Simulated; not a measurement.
# Ce2Ag2, PBE: a self-consistent calculation at fixed positions

Program: an electronic-structure code (development build), plane waves with its own PAW datasets. The cell is a known structure type with other elements put in, at an estimated volume. It was generated, and needn't be a real material.

## Input

Lengths are in Å, energies in eV and positions fractional. Keys for the starting density, mixing and convergence are left out.

```yaml
crystal:
  lattice:
    - [4.202702, 0.0, 0.0]
    - [2.101351, -5.932769, 0.0]
    - [0.0, 0.0, -4.819954]
  atoms:
    - { symbol: Ce, position: [0.1424, 0.7152, 0.75] }
    - { symbol: Ce, position: [0.8576, 0.2848, 0.25] }
    - { symbol: Ag, position: [0.426, 0.148, 0.75] }
    - { symbol: Ag, position: [0.574, 0.852, 0.25] }
kpoints:
  mp_grid: { grid: [5, 3, 4], shift: [0.0, 0.0, 0.5] }
magnetization:
  spin_polarized: false
scf:
  occupations: { method: fermi_dirac }
  lower_state_search: "off"
hamiltonian:
  pseudopotentials: { kind: paw }
  xc: pbe
basis:
  ecutwfc: 420
```

## Result

- Free energy: -28332.4691 eV per cell, -7083.1173 eV per atom (its zero depends on the PAW datasets)
- Energy extrapolated to zero smearing: -28332.1327 eV per cell
- Valence electrons: 62
- k-points at the start of the run: 16
- Spin: not polarised

Electrons near each atom are the smooth valence density's integral over a sphere (radii in Å: Ce 1.40, Ag 1.40). The spheres may overlap, only waves up to 11 Å⁻¹ are summed, and the values aren't ionic charges.

| Atom | Electrons |
|---|---|
| Ce 1 | 9.22 |
| Ce 2 | 9.22 |
| Ag 3 | 18.07 |
| Ag 4 | 18.07 |

Long-wave Fourier components of the smooth valence density, as its integral over the cell times exp(-iG·r), in electrons:

| h k l | d, Å | Re | Im |
|---|---|---|---|
| 0 1 0 | 5.933 | 16.4 | 0.00 |
| 1 0 0 | 3.962 | -18.3 | 0.00 |
| 1 1 0 | 3.962 | -18.3 | 0.00 |
| 0 1 1 | 3.741 | 11.2 | 0.00 |
| 0 1 -1 | 3.741 | -11.2 | 0.00 |
| 1 0 1 | 3.061 | 18.8 | 0.00 |
| 1 0 -1 | 3.061 | -18.8 | 0.00 |
| 1 1 1 | 3.061 | -18.8 | 0.00 |
| 1 1 -1 | 3.061 | 18.8 | 0.00 |
| 0 2 0 | 2.966 | -15.3 | 0.00 |
| 1 2 0 | 2.880 | -11.9 | 0.00 |
| 1 -1 0 | 2.880 | -11.9 | 0.00 |
| 0 2 1 | 2.526 | 23.6 | 0.00 |
| 0 2 -1 | 2.526 | -23.6 | 0.00 |

This state isn't known to be the ground state.
